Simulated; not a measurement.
# Lu5B10Co15, r2SCAN: a self-consistent calculation at fixed positions

Program: an electronic-structure code (development build), plane waves with its own PAW datasets. The cell is a slab in vacuum. It was generated, and needn't be a real material.

## Input

Lengths are in Å, energies in eV and positions fractional. Keys for the starting density, mixing and convergence are left out.

```yaml
crystal:
  lattice:
    - [3.089314, 0.0, 0.0]
    - [0.035438, 4.883465, 0.0]
    - [0.0, 0.0, 30.907073]
  atoms:
    - { symbol: Lu, position: [0.018179, 0.416503, 0.116309] }
    - { symbol: Lu, position: [0.042252, 0.955756, 0.262569] }
    - { symbol: Lu, position: [0.048506, 0.46594, 0.40067] }
    - { symbol: Lu, position: [0.103105, 0.891386, 0.540764] }
    - { symbol: Lu, position: [0.128985, 0.458169, 0.678726] }
    - { symbol: B, position: [0.950654, 0.92846, 0.071565] }
    - { symbol: B, position: [0.965871, 0.466003, 0.213483] }
    - { symbol: B, position: [0.038161, 0.912427, 0.347319] }
    - { symbol: B, position: [0.058232, 0.443899, 0.486235] }
    - { symbol: B, position: [0.155366, 0.917471, 0.634858] }
    - { symbol: B, position: [0.965457, 0.415612, 0.024334] }
    - { symbol: B, position: [0.002556, 0.91665, 0.161616] }
    - { symbol: B, position: [0.02032, 0.437256, 0.306786] }
    - { symbol: B, position: [0.052907, 0.932751, 0.442365] }
    - { symbol: B, position: [0.133319, 0.453716, 0.580191] }
    - { symbol: Co, position: [0.478367, 0.928483, 0.112718] }
    - { symbol: Co, position: [0.496146, 0.437312, 0.25206] }
    - { symbol: Co, position: [0.48711, 0.950973, 0.398039] }
    - { symbol: Co, position: [0.590311, 0.438941, 0.532534] }
    - { symbol: Co, position: [0.605334, 0.992136, 0.673424] }
    - { symbol: Co, position: [0.530833, 0.192257, 0.046301] }
    - { symbol: Co, position: [0.47141, 0.670922, 0.188509] }
    - { symbol: Co, position: [0.544652, 0.179664, 0.330593] }
    - { symbol: Co, position: [0.528325, 0.679439, 0.467474] }
    - { symbol: Co, position: [0.580122, 0.181389, 0.608394] }
    - { symbol: Co, position: [0.51384, 0.658834, 0.047729] }
    - { symbol: Co, position: [0.484423, 0.199969, 0.191408] }
    - { symbol: Co, position: [0.551569, 0.68138, 0.327245] }
    - { symbol: Co, position: [0.593793, 0.162312, 0.467136] }
    - { symbol: Co, position: [0.56823, 0.688774, 0.609341] }
kpoints:
  mp_grid: { grid: [6, 4, 1], shift: [0.0, 0.0, 0.0] }
magnetization:
  spin_polarized: false
scf:
  occupations: { method: fermi_dirac }
  lower_state_search: "off"
hamiltonian:
  pseudopotentials: { kind: paw }
  xc: r2scan
basis:
  ecutwfc: 500
```

## Result

- Free energy: -152260.7960 eV per cell, -5075.3599 eV per atom (its zero depends on the PAW datasets)
- Energy extrapolated to zero smearing: -152260.4600 eV per cell
- Valence electrons: 410
- k-points at the start of the run: 14
- Spin: not polarised

Electrons near each atom are the smooth valence density's integral over a sphere (radii in Å: Lu 1.40, B 1.15, Co 1.39). The spheres may overlap, only waves up to 11 Å⁻¹ are summed, and the values aren't ionic charges.

| Atom | Electrons |
|---|---|
| Lu 1 | 22.99 |
| Lu 2 | 23.02 |
| Lu 3 | 23.07 |
| Lu 4 | 23.10 |
| Lu 5 | 22.94 |
| B 6 | 3.09 |
| B 7 | 3.28 |
| B 8 | 3.05 |
| B 9 | 3.10 |
| B 10 | 3.32 |
| B 11 | 2.85 |
| B 12 | 2.83 |
| B 13 | 2.94 |
| B 14 | 3.17 |
| B 15 | 2.97 |
| Co 16 | 17.41 |
| Co 17 | 17.59 |
| Co 18 | 17.42 |
| Co 19 | 17.39 |
| Co 20 | 17.16 |
| Co 21 | 17.36 |
| Co 22 | 17.55 |
| Co 23 | 17.39 |
| Co 24 | 17.62 |
| Co 25 | 17.29 |
| Co 26 | 17.23 |
| Co 27 | 17.27 |
| Co 28 | 17.60 |
| Co 29 | 17.41 |
| Co 30 | 17.54 |

Long-wave Fourier components of the smooth valence density, as its integral over the cell times exp(-iG·r), in electrons:

| h k l | d, Å | Re | Im |
|---|---|---|---|
| 0 0 1 | 30.907 | -99.7 | -114 |
| 0 0 2 | 15.454 | 15.0 | -87.4 |
| 0 0 3 | 10.302 | 19.5 | -12.3 |
| 0 0 4 | 7.727 | -27.0 | -7.73 |
| 0 0 5 | 6.181 | -18.6 | -45.4 |
| 0 0 6 | 5.151 | 2.10 | -19.4 |
| 0 1 0 | 4.883 | -11.2 | -0.96 |
| 0 1 1 | 4.824 | -6.12 | -11.1 |
| 0 1 -1 | 4.824 | -3.47 | -11.7 |
| 0 1 2 | 4.657 | -6.68 | 14.5 |
| 0 1 -2 | 4.657 | 1.76 | 2.13 |
| 0 0 7 | 4.415 | -13.0 | 21.1 |
| 0 1 3 | 4.413 | -5.64 | 9.09 |
| 0 1 -3 | 4.413 | 10.4 | -21.3 |

This state isn't known to be the ground state.
